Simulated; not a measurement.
# Bi2ISn4Lu, PBE: a self-consistent calculation at fixed positions

Program: an electronic-structure code (development build), plane waves with its own PAW datasets. The cell is a known structure type with other elements put in, at an estimated volume. It was generated, and needn't be a real material.

## Input

Lengths are in Å, energies in eV and positions fractional. Keys for the starting density, mixing and convergence are left out.

```yaml
crystal:
  lattice:
    - [4.363782, 0.0, 0.0]
    - [0.0, 4.363782, 0.0]
    - [0.0, 0.0, 10.758158]
  atoms:
    - { symbol: Bi, position: [0.5, 0.5, 0.7428] }
    - { symbol: Bi, position: [0.5, 0.5, 0.2572] }
    - { symbol: I, position: [0.0, 0.0, 0.5] }
    - { symbol: Sn, position: [0.5, 0.0, 0.86] }
    - { symbol: Sn, position: [0.0, 0.5, 0.86] }
    - { symbol: Sn, position: [0.5, 0.0, 0.14] }
    - { symbol: Sn, position: [0.0, 0.5, 0.14] }
    - { symbol: Lu, position: [0.0, 0.0, 0.0] }
kpoints:
  mp_grid: { grid: [4, 4, 2], shift: [0.0, 0.0, 0.0] }
magnetization:
  spin_polarized: false
scf:
  occupations: { method: fermi_dirac, width: 0.0498 }
  lower_state_search: "off"
hamiltonian:
  pseudopotentials: { kind: paw }
  xc: pbe
basis:
  ecutwfc: 420
```

## Result

- Free energy: -71120.9191 eV per cell, -8890.1149 eV per atom (its zero depends on the PAW datasets)
- Energy extrapolated to zero smearing: -71120.9084 eV per cell
- Valence electrons: 128
- k-points at the start of the run: 12
- Spin: not polarised

Electrons near each atom are the smooth valence density's integral over a sphere (radii in Å: Bi 1.40, I 1.40, Sn 1.40, Lu 1.40). The spheres may overlap, only waves up to 11 Å⁻¹ are summed, and the values aren't ionic charges.

| Atom | Electrons |
|---|---|
| Bi 1 | 13.35 |
| Bi 2 | 13.35 |
| I 3 | 15.03 |
| Sn 4 | 12.90 |
| Sn 5 | 12.90 |
| Sn 6 | 12.90 |
| Sn 7 | 12.90 |
| Lu 8 | 23.88 |

Long-wave Fourier components of the smooth valence density, as its integral over the cell times exp(-iG·r), in electrons:

| h k l | d, Å | Re | Im |
|---|---|---|---|
| 0 0 1 | 10.758 | 40.3 | 0.00 |
| 0 0 2 | 5.379 | 3.94 | 0.00 |
| 0 1 0 | 4.364 | 12.3 | 0.00 |
| 1 0 0 | 4.364 | 12.3 | 0.00 |
| 0 1 1 | 4.044 | 8.43 | 0.00 |
| 0 1 -1 | 4.044 | 8.43 | 0.00 |
| 1 0 1 | 4.044 | 8.43 | 0.00 |
| 1 0 -1 | 4.044 | 8.43 | 0.00 |
| 0 0 3 | 3.586 | -23.1 | 0.00 |
| 0 1 2 | 3.389 | 47.4 | 0.00 |
| 0 1 -2 | 3.389 | 47.4 | 0.00 |
| 1 0 2 | 3.389 | 47.4 | 0.00 |
| 1 0 -2 | 3.389 | 47.4 | 0.00 |
| 1 1 0 | 3.086 | 10.7 | 0.00 |

This state isn't known to be the ground state.
